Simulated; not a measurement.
# H4S2, BLYP: a self-consistent calculation at fixed positions

Program: an electronic-structure code (development build), plane waves with its own PAW datasets. The cell is a known structure type with other elements put in, at an estimated volume, with no exact symmetry. It was generated, and needn't be a real material.

## Input

Lengths are in Å, energies in eV and positions fractional. Keys for the starting density, mixing and convergence are left out.

```yaml
crystal:
  lattice:
    - [-2.89421786, 5.94780696, 2.97307312]
    - [2.70238064, -0.03508556, 2.85140701]
    - [2.73985742, 2.93300443, -0.07256234]
  atoms:
    - { symbol: H, position: [0.131847, 0.442779, 0.261903] }
    - { symbol: H, position: [0.643633, 0.895024, 0.276412] }
    - { symbol: H, position: [0.351249, 0.155673, 0.820977] }
    - { symbol: H, position: [0.869815, 0.666109, 0.76703] }
    - { symbol: S, position: [0.964144, 0.993322, 0.031224] }
    - { symbol: S, position: [0.504834, 0.505719, 0.98146] }
kpoints:
  mp_grid: { grid: [3, 5, 5], shift: [0.0, 0.5, 0.5] }
magnetization:
  spin_polarized: false
scf:
  occupations: { method: fermi_dirac, width: 0.0102 }
  lower_state_search: "off"
hamiltonian:
  pseudopotentials: { kind: paw }
  xc: blyp
basis:
  ecutwfc: 420
```

## Result

- Free energy: -1868.4870 eV per cell, -311.4145 eV per atom (its zero depends on the PAW datasets)
- Energy extrapolated to zero smearing: -1868.4866 eV per cell
- Valence electrons: 16
- k-points at the start of the run: 38
- Spin: not polarised

Electrons near each atom are the smooth valence density's integral over a sphere (radii in Å: H 0.66, S 1.32). The spheres may overlap, only waves up to 11 Å⁻¹ are summed, and the values aren't ionic charges.

| Atom | Electrons |
|---|---|
| H 1 | 0.40 |
| H 2 | 0.41 |
| H 3 | 0.41 |
| H 4 | 0.41 |
| S 5 | 4.82 |
| S 6 | 4.81 |

Long-wave Fourier components of the smooth valence density, as the integral over the cell of the density times exp(-iG·r), in electrons:

| h k l | d, Å | Re | Im |
|---|---|---|---|
| 1 0 0 | 6.793 | -0.02 | 1.25 |
| 1 0 1 | 3.543 | -0.05 | -0.37 |
| 0 1 0 | 3.468 | -0.07 | 0.45 |
| 2 0 0 | 3.397 | 5.37 | 1.16 |
| 0 0 1 | 3.359 | 6.05 | -0.28 |
| 0 1 1 | 3.312 | 0.13 | -0.81 |
| 1 -1 0 | 3.298 | 5.89 | 0.55 |
| 1 1 1 | 3.244 | 5.77 | 0.37 |
| 2 0 1 | 2.962 | 2.77 | 1.26 |
| 1 1 0 | 2.916 | 2.68 | 1.09 |
| 1 -1 -1 | 2.766 | 2.41 | -0.35 |
| 1 0 -1 | 2.663 | -0.23 | 0.89 |
| 2 1 1 | 2.652 | -0.08 | 0.55 |
| 2 -1 0 | 2.634 | -0.33 | 0.89 |

This state isn't known to be the ground state.
